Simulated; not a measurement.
# NbCrCl6, r2SCAN with spin-orbit coupling: a self-consistent calculation at fixed positions

Program: an electronic-structure code (development build), plane waves with its own PAW datasets. The cell is a known structure type with other elements put in, then strained and with its atoms displaced. It was generated, and needn't be a real material.

## Input

Lengths are in Å, energies in eV and positions fractional. Keys for the starting density, mixing and convergence are left out.

```yaml
crystal:
  lattice:
    - [0.004106, 6.862933, 0.005627]
    - [6.869596, 0.004106, -0.027965]
    - [3.458185, 3.429227, -5.261155]
  atoms:
    - { symbol: Nb, position: [0.99502, 0.994959, 0.997443], spin: 1, spin_axis: [0.0006, 1.0, 0.00082] }
    - { symbol: Cr, position: [0.549426, 0.53429, 0.940398], spin: 3, spin_axis: [0.0006, 1.0, 0.00082] }
    - { symbol: Cl, position: [0.274394, 0.23468, 0.963168] }
    - { symbol: Cl, position: [0.231009, 0.756088, 0.009465] }
    - { symbol: Cl, position: [0.774327, 0.776677, 0.009516] }
    - { symbol: Cl, position: [0.712825, 0.210429, 0.047821] }
    - { symbol: Cl, position: [0.183126, 0.172335, 0.593144] }
    - { symbol: Cl, position: [0.796985, 0.786635, 0.434981] }
kpoints:
  mp_grid: { grid: [3, 3, 4], shift: [0.0, 0.5, 0.0] }
magnetization:
  noncollinear: true
  spin_orbit: true
scf:
  occupations: { method: fermi_dirac, width: 0.0101 }
hamiltonian:
  pseudopotentials: { kind: paw_fr }
  xc: r2scan
basis:
  ecutwfc: 500
```

## Result

- Free energy: -14447.5351 eV per cell, -1805.9419 eV per atom (its zero depends on the PAW datasets)
- Energy extrapolated to zero smearing: -14447.5351 eV per cell
- Valence electrons: 69
- k-points at the start of the run: 36
- Spin: spinor wavefunctions
- Total spin moment of the cell: about (0.0, 5.0, 0.0) μB

Electrons near each atom are the smooth valence density's integral over a sphere (radii in Å: Nb 1.40, Cr 1.40, Cl 1.28). The spheres may overlap, only waves up to 11 Å⁻¹ are summed, and the values aren't ionic charges. The spin moments are the program's own, under a smooth weight round each atom that overlaps its neighbours', so an atom can show some of a neighbour's spin and they needn't add up to the total.

| Atom | Electrons | Spin moment (x, y, z), μB |
|---|---|---|
| Nb 1 | 11.93 | 0.00, 0.28, 0.00 |
| Cr 2 | 12.79 | 0.00, 3.74, 0.00 |
| Cl 3 | 6.29 | 0.00, 0.02, 0.00 |
| Cl 4 | 6.33 | 0.00, 0.03, 0.00 |
| Cl 5 | 6.50 | 0.00, 0.04, 0.00 |
| Cl 6 | 6.30 | 0.00, 0.04, 0.00 |
| Cl 7 | 6.40 | 0.00, 0.04, 0.00 |
| Cl 8 | 6.33 | 0.00, 0.04, 0.00 |

Long-wave Fourier components of the smooth valence density, as its integral over the cell times exp(-iG·r), in electrons:

| h k l | d, Å | Re | Im |
|---|---|---|---|
| 0 1 1 | 5.770 | 3.45 | -1.36 |
| 1 0 0 | 5.749 | 2.22 | 4.13 |
| 1 0 1 | 5.740 | 2.29 | -0.57 |
| 0 1 0 | 5.727 | 5.73 | 3.50 |
| 0 0 1 | 5.250 | 33.1 | 4.33 |
| 1 1 1 | 4.858 | 31.8 | 2.26 |
| 1 -1 0 | 4.852 | 31.6 | -3.88 |
| 1 -1 -1 | 3.576 | 9.16 | -8.88 |
| 1 1 2 | 3.574 | 10.3 | 2.46 |
| 1 1 0 | 3.558 | 10.1 | -1.98 |
| 1 -1 1 | 3.551 | 10.4 | 4.76 |
| 0 2 1 | 3.435 | 9.84 | 1.11 |
| 2 0 1 | 3.432 | 9.21 | -1.24 |
| 0 1 2 | 3.129 | -3.57 | -3.57 |

This state isn't known to be the ground state.
